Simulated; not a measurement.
# Cs2Co2Cl6, r2SCAN: a self-consistent calculation at fixed positions

Program: an electronic-structure code (development build), plane waves with its own PAW datasets. The cell is a slab in vacuum. It was generated, and needn't be a real material.

## Input

Lengths are in Å, energies in eV and positions fractional. Keys for the starting density, mixing and convergence are left out.

```yaml
crystal:
  lattice:
    - [7.18861, 0.0, 0.0]
    - [0.244152, -6.009316, 0.0]
    - [0.0, 0.0, 15.612434]
  atoms:
    - { symbol: Cs, position: [0.75821, 0.746785, 0.067799] }
    - { symbol: Cs, position: [0.789421, 0.248694, 0.334467] }
    - { symbol: Co, position: [0.26378, 0.993105, 0.196374] }
    - { symbol: Co, position: [0.262843, 0.499374, 0.198593] }
    - { symbol: Cl, position: [0.489871, 0.24556, 0.142396] }
    - { symbol: Cl, position: [0.507201, 0.739667, 0.262609] }
    - { symbol: Cl, position: [0.28438, 0.249815, 0.327608] }
    - { symbol: Cl, position: [0.038115, 0.734625, 0.263422] }
    - { symbol: Cl, position: [0.025314, 0.252894, 0.140192] }
    - { symbol: Cl, position: [0.25415, 0.738859, 0.077748] }
kpoints:
  mp_grid: { grid: [3, 3, 1], shift: [0.5, 0.5, 0.0] }
magnetization:
  spin_polarized: false
scf:
  occupations: { method: cold, width: 0.0265 }
  lower_state_search: "off"
hamiltonian:
  pseudopotentials: { kind: paw }
  xc: r2scan
basis:
  ecutwfc: 500
```

## Result

- Free energy: -28147.9037 eV per cell, -2814.7904 eV per atom (its zero depends on the PAW datasets)
- Energy extrapolated to zero smearing: -28147.9033 eV per cell
- Valence electrons: 94
- k-points at the start of the run: 5
- Spin: not polarised

Electrons near each atom are the smooth valence density's integral over a sphere (radii in Å: Cs 1.40, Co 1.39, Cl 1.28). The spheres may overlap, only waves up to 11 Å⁻¹ are summed, and the values aren't ionic charges.

| Atom | Electrons |
|---|---|
| Cs 1 | 6.67 |
| Cs 2 | 6.67 |
| Co 3 | 16.22 |
| Co 4 | 16.35 |
| Cl 5 | 6.24 |
| Cl 6 | 6.21 |
| Cl 7 | 6.20 |
| Cl 8 | 6.24 |
| Cl 9 | 6.23 |
| Cl 10 | 6.24 |

Long-wave Fourier components of the smooth valence density, as its integral over the cell times exp(-iG·r), in electrons:

| h k l | d, Å | Re | Im |
|---|---|---|---|
| 0 0 1 | 15.612 | 24.7 | -76.3 |
| 0 0 2 | 7.806 | -39.4 | -29.2 |
| 1 0 0 | 7.183 | -2.34 | -33.0 |
| 1 0 1 | 6.525 | -32.3 | -8.19 |
| 1 0 -1 | 6.525 | 30.6 | -13.0 |
| 0 1 0 | 6.009 | -1.41 | 0.54 |
| 0 1 1 | 5.608 | -2.30 | 9.71 |
| 0 1 -1 | 5.608 | 1.91 | 7.37 |
| 1 0 2 | 5.286 | -17.6 | 27.6 |
| 1 0 -2 | 5.286 | 22.4 | 24.2 |
| 0 0 3 | 5.204 | -18.4 | 11.3 |
| 0 1 2 | 4.762 | 6.79 | 3.42 |
| 0 1 -2 | 4.762 | -5.20 | 3.57 |
| 1 1 0 | 4.704 | -0.13 | 0.18 |

This state isn't known to be the ground state.
